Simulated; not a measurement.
# FeNi, PBE: a self-consistent calculation at fixed positions

Program: an electronic-structure code (development build), plane waves with its own PAW datasets. The cell is a known structure type with other elements put in, at an estimated volume, with no exact symmetry. It was generated, and needn't be a real material.

## Input

Lengths are in Å, energies in eV and positions fractional. Keys for the starting density, mixing and convergence are left out.

```yaml
crystal:
  lattice:
    - [3.56728254, 1.75379197, 1.68416506]
    - [1.89445254, 3.50578721, 1.69000346]
    - [1.79948589, 1.71362429, 3.43069206]
  atoms:
    - { symbol: Fe, position: [0.998407573, 0.980518745, 0.007180528], spin: 2.53, spin_axis: [0.0, 0.0, 1.0] }
    - { symbol: Ni, position: [0.51712337, 0.509010896, 0.483701452], spin: 1.26, spin_axis: [0.46248, 0.0, 0.88663] }
kpoints:
  mp_grid: { grid: [8, 8, 8], shift: [0.5, 0.0, 0.5] }
magnetization:
  noncollinear: true
  spin_orbit: false
scf:
  occupations: { method: methfessel_paxton, width: 0.0792 }
hamiltonian:
  pseudopotentials: { kind: paw }
  xc: pbe
basis:
  ecutwfc: 420
```

## Result

The moments were held by a constraint that the input above leaves out: spin_locking {"lock_directions": true}.

- Free energy: -10320.0571 eV per cell, -5160.0285 eV per atom (its zero depends on the PAW datasets)
- Energy extrapolated to zero smearing: -10320.0571 eV per cell
- Valence electrons: 34
- k-points at the start of the run: 256
- Spin: spinor wavefunctions
- Total spin moment of the cell: about (0.3, 0.0, 3.0) μB

Electrons near each atom are the smooth valence density's integral over a sphere (radii in Å: Fe 1.40, Ni 1.38). The spheres may overlap, only waves up to 11 Å⁻¹ are summed, and the values aren't ionic charges. The spin moments are the program's own, under a smooth weight round each atom that overlaps its neighbours', so an atom can show some of a neighbour's spin and they needn't add up to the total.

| Atom | Electrons | Spin moment (x, y, z), μB |
|---|---|---|
| Fe 1 | 16.20 | 0.00, 0.00, 2.33 |
| Ni 2 | 18.19 | 0.32, 0.00, 0.67 |

Long-wave Fourier components of the smooth valence density, as its integral over the cell times exp(-iG·r), in electrons:

| h k l | d, Å | Re | Im |
|---|---|---|---|
| 1 1 1 | 4.046 | -2.15 | 2.10 |
| 0 0 1 | 2.124 | -2.07 | -1.51 |
| 0 1 0 | 2.100 | -2.17 | 1.69 |
| 1 0 0 | 2.087 | -2.06 | 1.26 |
| 1 1 0 | 2.081 | 19.2 | -0.61 |
| 2 2 2 | 2.023 | 18.8 | 0.17 |
| 1 0 1 | 1.987 | 18.7 | -0.34 |
| 0 1 1 | 1.981 | 18.6 | 1.11 |
| 1 2 1 | 1.762 | 16.4 | 0.42 |
| 2 1 1 | 1.750 | 16.3 | -0.85 |
| 1 1 2 | 1.729 | 16.3 | 0.67 |
| 2 2 1 | 1.661 | -1.87 | 3.45 |
| 2 1 2 | 1.577 | -1.89 | 0.90 |
| 1 2 2 | 1.577 | -1.98 | 1.18 |
